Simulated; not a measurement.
# O4Co2Au2, r2SCAN with spin-orbit coupling: a self-consistent calculation at fixed positions

Program: an electronic-structure code (development build), plane waves with its own PAW datasets. The cell is a known structure type with other elements put in, at an estimated volume. It was generated, and needn't be a real material.

## Input

Lengths are in Å, energies in eV and positions fractional. Keys for the starting density, mixing and convergence are left out.

```yaml
crystal:
  lattice:
    - [2.874249, 0.0, 0.0]
    - [-1.437124, 2.489177, 0.0]
    - [0.0, 0.0, 11.792479]
  atoms:
    - { symbol: O, position: [0.3333, 0.6667, 0.0792] }
    - { symbol: O, position: [0.6666, 0.3333, 0.5792] }
    - { symbol: O, position: [0.3333, 0.6667, 0.4208] }
    - { symbol: O, position: [0.6667, 0.3334, 0.9208] }
    - { symbol: Co, position: [0.0, 0.0, 0.0], spin: 3, spin_axis: [0.0, 0.0, 1.0] }
    - { symbol: Co, position: [0.0, 0.0, 0.5], spin: 3, spin_axis: [0.0, 0.0, 1.0] }
    - { symbol: Au, position: [0.3333, 0.6667, 0.25] }
    - { symbol: Au, position: [0.6666, 0.3333, 0.75] }
kpoints:
  mp_grid: { grid: [7, 7, 2], shift: [0.0, 0.0, 0.5] }
magnetization:
  noncollinear: true
  spin_orbit: true
scf:
  occupations: { method: fermi_dirac }
hamiltonian:
  pseudopotentials: { kind: paw_fr }
  xc: r2scan
basis:
  ecutwfc: 500
```

## Result

- Free energy: -38808.5152 eV per cell, -4851.0644 eV per atom (its zero depends on the PAW datasets)
- Energy extrapolated to zero smearing: -38808.5071 eV per cell
- Valence electrons: 96
- k-points at the start of the run: 98
- Spin: spinor wavefunctions, with every site's spin moment under 0.01 μB

Electrons near each atom are the smooth valence density's integral over a sphere (radii in Å: O 0.95, Co 1.39, Au 1.40). The spheres may overlap, only waves up to 11 Å⁻¹ are summed, and the values aren't ionic charges.

| Atom | Electrons |
|---|---|
| O 1 | 5.80 |
| O 2 | 5.80 |
| O 3 | 5.80 |
| O 4 | 5.80 |
| Co 5 | 17.96 |
| Co 6 | 17.95 |
| Au 7 | 18.09 |
| Au 8 | 18.09 |

Long-wave Fourier components of the smooth valence density, as its integral over the cell times exp(-iG·r), in electrons:

| h k l | d, Å | Re | Im |
|---|---|---|---|
| 0 0 2 | 5.896 | 9.83 | 0.00 |
| 0 0 4 | 2.948 | 40.9 | 0.00 |
| 0 1 0 | 2.489 | 5.27 | 0.00 |
| 1 0 0 | 2.489 | 5.27 | 0.00 |
| 1 -1 0 | 2.489 | 5.26 | -0.01 |
| 0 1 1 | 2.436 | 22.4 | 0.00 |
| 0 1 -1 | 2.436 | -22.4 | 0.00 |
| 1 0 1 | 2.436 | -22.4 | -0.01 |
| 1 0 -1 | 2.436 | 22.4 | 0.01 |
| 1 -1 1 | 2.436 | 22.4 | 0.01 |
| 1 -1 -1 | 2.436 | -22.4 | -0.01 |
| 0 1 2 | 2.293 | 26.1 | 0.00 |
| 0 1 -2 | 2.293 | 26.1 | 0.00 |
| 1 0 2 | 2.293 | 26.1 | 0.00 |

This state isn't known to be the ground state.
